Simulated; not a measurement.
# SbO4H4, a composed functional: a self-consistent calculation at fixed positions

Program: an electronic-structure code (development build), plane waves with its own PAW datasets. The system is an isolated atom, molecule or cluster in a periodic box.

## Input

Lengths are in Å, energies in eV and positions fractional. Keys for the starting density, mixing and convergence are left out.

```yaml
crystal:
  lattice:
    - [11.799201, 0.0, 0.0]
    - [0.0, 11.799201, 0.0]
    - [0.0, 0.0, 11.799201]
  atoms:
    - { symbol: Sb, position: [0.5, 0.5, 0.5], spin: 1.0 }
    - { symbol: O, position: [0.600906066, 0.600906066, 0.600906066] }
    - { symbol: H, position: [0.590520203, 0.590520203, 0.681863297] }
    - { symbol: O, position: [0.600906066, 0.399093934, 0.399093934] }
    - { symbol: H, position: [0.651415599, 0.348584401, 0.439927495] }
    - { symbol: O, position: [0.399093934, 0.600906066, 0.399093934] }
    - { symbol: H, position: [0.348584401, 0.651415599, 0.439927495] }
    - { symbol: O, position: [0.399093934, 0.399093934, 0.600906066] }
    - { symbol: H, position: [0.409479797, 0.409479797, 0.681863297] }
kpoints:
  mp_grid: { grid: [1, 1, 1], shift: [0, 0, 0] }
magnetization:
  spin_polarized: true
scf:
  occupations: { method: fermi_dirac }
hamiltonian:
  pseudopotentials: { kind: paw }
  xc:
    exchange: pbe
    correlation: pbe
    exx: { coeff: 0.443, omega: 0.285 }
basis:
  ecutwfc: 420
```

## Result

- Free energy: -8820.0060 eV per cell, -980.0007 eV per atom (its zero depends on the PAW datasets)
- Energy extrapolated to zero smearing: -8820.0060 eV per cell
- Valence electrons: 43
- k-points at the start of the run: 1
- Spin: collinear
- Total spin moment of the cell: about 1.0 μB

Electrons near each atom are the smooth valence density's integral over a sphere (radii in Å: Sb 1.40, O 0.95, H 0.66). The spheres may overlap, only waves up to 11 Å⁻¹ are summed, and the values aren't ionic charges. The spin moments are the program's own, from other spheres that don't overlap.

| Atom | Electrons | Spin moment, μB |
|---|---|---|
| Sb 1 | 13.11 | 0.10 |
| O 2 | 5.83 | 0.06 |
| H 3 | 1.04 | 0.00 |
| O 4 | 5.82 | 0.10 |
| H 5 | 1.04 | 0.00 |
| O 6 | 5.82 | 0.10 |
| H 7 | 1.04 | 0.00 |
| O 8 | 5.83 | 0.06 |
| H 9 | 1.04 | 0.00 |

Long-wave Fourier components of the smooth valence density, as its integral over the cell times exp(-iG·r), in electrons:

| h k l | d, Å | Re | Im |
|---|---|---|---|
| 0 0 1 | 11.799 | -35.9 | 0.80 |
| 0 1 0 | 11.799 | -36.0 | 0.00 |
| 1 0 0 | 11.799 | -36.0 | 0.00 |
| 0 1 1 | 8.343 | 30.4 | -0.78 |
| 0 1 -1 | 8.343 | 30.4 | 0.78 |
| 1 0 1 | 8.343 | 30.4 | -0.78 |
| 1 0 -1 | 8.343 | 30.4 | 0.78 |
| 1 1 0 | 8.343 | 31.0 | 0.00 |
| 1 -1 0 | 8.343 | 30.0 | 0.00 |
| 1 1 1 | 6.812 | -26.6 | -5.01 |
| 1 1 -1 | 6.812 | -26.6 | 5.01 |
| 1 -1 1 | 6.812 | -25.4 | 6.44 |
| 1 -1 -1 | 6.812 | -25.4 | -6.44 |
| 0 0 2 | 5.900 | 19.3 | -0.30 |

This state isn't known to be the ground state.
